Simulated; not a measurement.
# AgNa3Mo8, PBE: a self-consistent calculation at fixed positions

Program: an electronic-structure code (development build), plane waves with its own PAW datasets. The cell is a known structure type with other elements put in, at an estimated volume. It was generated, and needn't be a real material.

## Input

Lengths are in Å, energies in eV and positions fractional. Keys for the starting density, mixing and convergence are left out.

```yaml
crystal:
  lattice:
    - [0.0, 5.898242, 0.0]
    - [5.898242, 0.0, 0.0]
    - [2.949121, 2.949121, -5.889652]
  atoms:
    - { symbol: Ag, position: [0.0, 0.0, 0.0] }
    - { symbol: Na, position: [0.75, 0.25, 0.5] }
    - { symbol: Na, position: [0.25, 0.75, 0.5] }
    - { symbol: Mo, position: [0.3489, 0.3489, 0.7748] }
    - { symbol: Mo, position: [0.3489, 0.8763, 0.7748] }
    - { symbol: Mo, position: [0.8763, 0.8763, 0.7748] }
    - { symbol: Mo, position: [0.8763, 0.3489, 0.7748] }
    - { symbol: Mo, position: [0.6511, 0.1237, 0.2252] }
    - { symbol: Mo, position: [0.6511, 0.6511, 0.2252] }
    - { symbol: Mo, position: [0.1237, 0.6511, 0.2252] }
    - { symbol: Mo, position: [0.1237, 0.1237, 0.2252] }
    - { symbol: Na, position: [0.5, 0.5, 0.0] }
kpoints:
  mp_grid: { grid: [4, 4, 3], shift: [0.5, 0.5, 0.0] }
magnetization:
  spin_polarized: false
scf:
  occupations: { method: fermi_dirac }
  lower_state_search: "off"
hamiltonian:
  pseudopotentials: { kind: paw }
  xc: pbe
basis:
  ecutwfc: 420
```

## Result

- Free energy: -51668.4782 eV per cell, -4305.7065 eV per atom (its zero depends on the PAW datasets)
- Energy extrapolated to zero smearing: -51668.2077 eV per cell
- Valence electrons: 158
- k-points at the start of the run: 16
- Spin: not polarised

Electrons near each atom are the smooth valence density's integral over a sphere (radii in Å: Ag 1.40, Na 1.40, Mo 1.40). The spheres may overlap, only waves up to 11 Å⁻¹ are summed, and the values aren't ionic charges.

| Atom | Electrons |
|---|---|
| Ag 1 | 19.70 |
| Na 2 | 9.14 |
| Na 3 | 9.14 |
| Mo 4 | 12.75 |
| Mo 5 | 12.75 |
| Mo 6 | 12.75 |
| Mo 7 | 12.75 |
| Mo 8 | 12.75 |
| Mo 9 | 12.75 |
| Mo 10 | 12.75 |
| Mo 11 | 12.75 |
| Na 12 | 9.33 |

Long-wave Fourier components of the smooth valence density, as its integral over the cell times exp(-iG·r), in electrons:

| h k l | d, Å | Re | Im |
|---|---|---|---|
| 0 0 1 | 5.890 | 23.5 | 0.00 |
| 0 1 0 | 5.274 | 14.4 | 0.00 |
| 0 1 1 | 5.274 | 14.4 | 0.00 |
| 1 0 0 | 5.274 | 14.4 | 0.00 |
| 1 0 1 | 5.274 | 14.4 | 0.00 |
| 1 1 1 | 4.171 | 8.20 | 0.00 |
| 1 -1 0 | 4.171 | 8.20 | 0.00 |
| 1 1 0 | 3.404 | 34.4 | 0.00 |
| 1 1 2 | 3.404 | 34.4 | 0.00 |
| 1 -1 1 | 3.404 | 34.4 | 0.00 |
| 1 -1 -1 | 3.404 | 34.4 | 0.00 |
| 0 1 2 | 3.268 | 3.29 | 0.00 |
| 0 1 -1 | 3.268 | 3.29 | 0.00 |
| 1 0 2 | 3.268 | 3.29 | 0.00 |

This state isn't known to be the ground state.
